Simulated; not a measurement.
# ClZr2Sb3, PBE0: a self-consistent calculation at fixed positions

Program: an electronic-structure code (development build), plane waves with its own PAW datasets. The cell is a known structure type with other elements put in, then strained and with its atoms displaced. It was generated, and needn't be a real material.

## Input

Lengths are in Å, energies in eV and positions fractional. Keys for the starting density, mixing and convergence are left out.

```yaml
crystal:
  lattice:
    - [4.109152, 0.017514, -0.072133]
    - [0.017514, 4.020564, 0.062052]
    - [-0.15921, 0.136958, 9.013047]
  atoms:
    - { symbol: Cl, position: [0.06902, 0.008067, 0.011064] }
    - { symbol: Zr, position: [0.981578, 0.452902, 0.756193] }
    - { symbol: Zr, position: [0.482952, 0.951421, 0.242174] }
    - { symbol: Sb, position: [0.548604, 0.539937, 0.980148] }
    - { symbol: Sb, position: [0.064144, 0.535503, 0.356997] }
    - { symbol: Sb, position: [0.484606, 0.989683, 0.642905] }
kpoints:
  mp_grid: { grid: [3, 3, 1], shift: [0, 0, 0] }
magnetization:
  spin_polarized: false
scf:
  occupations: { method: cold, width: 0.216 }
hamiltonian:
  pseudopotentials: { kind: paw }
  xc: pbe0
basis:
  ecutwfc: 420
```

## Result

The hybrid ran on the mesh above. Its free energy and density were then corrected to a 5×5×2 mesh, by adding the change that a PBE run showed between the two meshes.

- Free energy: -28917.1351 eV per cell, -4819.5225 eV per atom (its zero depends on the PAW datasets)
- Valence electrons: 76
- k-points at the start of the run: 5
- Spin: not polarised

Electrons near each atom are the smooth valence density's integral over a sphere (radii in Å: Cl 1.28, Zr 1.40, Sb 1.40). The spheres may overlap, only waves up to 11 Å⁻¹ are summed, and the values aren't ionic charges.

| Atom | Electrons |
|---|---|
| Cl 1 | 6.29 |
| Zr 2 | 9.88 |
| Zr 3 | 9.92 |
| Sb 4 | 13.21 |
| Sb 5 | 13.19 |
| Sb 6 | 13.12 |

Long-wave Fourier components of the smooth valence density, as its integral over the cell times exp(-iG·r), in electrons:

| h k l | d, Å | Re | Im |
|---|---|---|---|
| 0 0 1 | 9.006 | 3.77 | 1.29 |
| 0 0 2 | 4.503 | -5.69 | 1.99 |
| 1 0 0 | 4.107 | -7.00 | -4.07 |
| 0 1 0 | 4.019 | -5.77 | 5.70 |
| 1 0 -1 | 3.788 | -0.76 | 7.21 |
| 0 1 1 | 3.713 | -0.46 | 1.27 |
| 1 0 1 | 3.688 | -9.98 | 1.60 |
| 0 1 -1 | 3.629 | -10.9 | -0.30 |
| 1 0 -2 | 3.089 | -6.58 | -13.3 |
| 0 1 2 | 3.045 | -6.57 | -19.7 |
| 0 0 3 | 3.002 | 26.0 | 2.51 |
| 1 0 2 | 2.982 | -3.23 | 17.2 |
| 0 1 -2 | 2.954 | -3.26 | 21.7 |
| 1 1 0 | 2.886 | -15.2 | -6.96 |

This state isn't known to be the ground state.
